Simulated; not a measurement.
# SrFeO2, a composed functional: a self-consistent calculation at fixed positions

Program: an electronic-structure code (development build), plane waves with its own PAW datasets. The cell is a slab in vacuum. It was generated, and needn't be a real material.

## Input

Lengths are in Å, energies in eV and positions fractional. Keys for the starting density, mixing and convergence are left out.

```yaml
crystal:
  lattice:
    - [3.430322, 0.0, 0.0]
    - [0.017211, -5.594083, 0.0]
    - [0.0, 0.0, 15.513709]
  atoms:
    - { symbol: Sr, position: [0.471018, 0.85786, 0.139479] }
    - { symbol: Fe, position: [0.992659, 0.370095, 0.12477], spin: 4.0 }
    - { symbol: O, position: [0.008881, 0.131075, 0.048404] }
    - { symbol: O, position: [0.018407, 0.61267, 0.049318] }
kpoints:
  mp_grid: { grid: [5, 3, 1], shift: [0.5, 0.0, 0.0] }
magnetization:
  spin_polarized: true
scf:
  occupations: { method: gaussian, width: 0.0152 }
hamiltonian:
  pseudopotentials: { kind: paw }
  xc: { exchange: r2scan, correlation: pbe }
basis:
  ecutwfc: 500
```

## Result

- Free energy: -9175.0004 eV per cell, -2293.7501 eV per atom (its zero depends on the PAW datasets)
- Energy extrapolated to zero smearing: -9175.0001 eV per cell
- Valence electrons: 38
- k-points at the start of the run: 8
- Spin: collinear
- Total spin moment of the cell: about 4.0 μB

Electrons near each atom are the smooth valence density's integral over a sphere (radii in Å: Sr 1.40, Fe 1.40, O 0.95). The spheres may overlap, only waves up to 11 Å⁻¹ are summed, and the values aren't ionic charges. The spin moments are the program's own, from other spheres that don't overlap.

| Atom | Electrons | Spin moment, μB |
|---|---|---|
| Sr 1 | 8.04 | 0.00 |
| Fe 2 | 15.97 | 3.00 |
| O 3 | 5.55 | 0.24 |
| O 4 | 5.57 | 0.21 |

Long-wave Fourier components of the smooth valence density, as its integral over the cell times exp(-iG·r), in electrons:

| h k l | d, Å | Re | Im |
|---|---|---|---|
| 0 0 1 | 15.514 | 28.8 | -21.9 |
| 0 0 2 | 7.757 | 8.24 | -30.0 |
| 0 1 0 | 5.594 | -5.59 | -5.09 |
| 0 1 1 | 5.262 | -7.35 | -0.49 |
| 0 1 -1 | 5.262 | -1.19 | -7.56 |
| 0 0 3 | 5.171 | -9.40 | -22.3 |
| 0 1 2 | 4.537 | -5.84 | 4.12 |
| 0 1 -2 | 4.537 | 3.88 | -6.57 |
| 0 0 4 | 3.878 | -15.0 | -7.46 |
| 0 1 3 | 3.797 | -1.73 | 6.73 |
| 0 1 -3 | 3.797 | 7.12 | -2.37 |
| 1 0 0 | 3.430 | 16.3 | -1.26 |
| 1 0 1 | 3.349 | 13.6 | -8.27 |
| 1 0 -1 | 3.349 | 14.8 | 6.25 |

This state isn't known to be the ground state.
